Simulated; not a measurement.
# YbC2, r2SCAN: a self-consistent calculation at fixed positions

Program: an electronic-structure code (development build), plane waves with its own PAW datasets. The cell is a known structure type with other elements put in, then strained and with its atoms displaced. It was generated, and needn't be a real material.

## Input

Lengths are in Å, energies in eV and positions fractional. Keys for the starting density, mixing and convergence are left out.

```yaml
crystal:
  lattice:
    - [0.00749, 3.578476, 0.013685]
    - [3.591359, 0.00749, 0.006237]
    - [1.794212, 1.781546, -2.990498]
  atoms:
    - { symbol: Yb, position: [0.963339, 0.004089, 0.013474] }
    - { symbol: C, position: [0.40004, 0.372904, 0.245812] }
    - { symbol: C, position: [0.583719, 0.603145, 0.829893] }
kpoints:
  mp_grid: { grid: [6, 6, 6], shift: [0.5, 0.0, 0.5] }
magnetization:
  spin_polarized: false
scf:
  occupations: { method: fermi_dirac }
  lower_state_search: standard
hamiltonian:
  pseudopotentials: { kind: paw }
  xc: r2scan
basis:
  ecutwfc: 500
```

## Result

- Free energy: -14309.8409 eV per cell, -4769.9470 eV per atom (its zero depends on the PAW datasets)
- Energy extrapolated to zero smearing: -14309.7904 eV per cell
- Valence electrons: 32
- k-points at the start of the run: 108
- Spin: not polarised

Electrons near each atom are the smooth valence density's integral over a sphere (radii in Å: Yb 1.40, C 1.06). The spheres may overlap, only waves up to 11 Å⁻¹ are summed, and the values aren't ionic charges.

| Atom | Electrons |
|---|---|
| Yb 1 | 22.19 |
| C 2 | 4.40 |
| C 3 | 4.38 |

Long-wave Fourier components of the smooth valence density, as its integral over the cell times exp(-iG·r), in electrons:

| h k l | d, Å | Re | Im |
|---|---|---|---|
| 0 1 0 | 3.086 | 13.1 | -0.71 |
| 1 0 0 | 3.084 | 12.1 | 3.62 |
| 0 1 1 | 3.077 | 12.5 | -1.17 |
| 1 0 1 | 3.063 | 12.9 | 3.11 |
| 0 0 1 | 3.000 | 17.4 | -1.64 |
| 1 1 1 | 2.540 | 18.6 | 1.31 |
| 1 -1 0 | 2.530 | 18.1 | 3.61 |
| 1 1 0 | 1.946 | 11.9 | 2.43 |
| 1 -1 -1 | 1.937 | 11.7 | 4.03 |
| 1 1 2 | 1.931 | 12.0 | 0.20 |
| 1 -1 1 | 1.931 | 11.5 | 1.88 |
| 0 2 1 | 1.796 | 12.3 | -1.58 |
| 2 0 1 | 1.789 | 11.6 | 3.55 |
| 1 0 -1 | 1.752 | 10.0 | 3.27 |

This state isn't known to be the ground state.
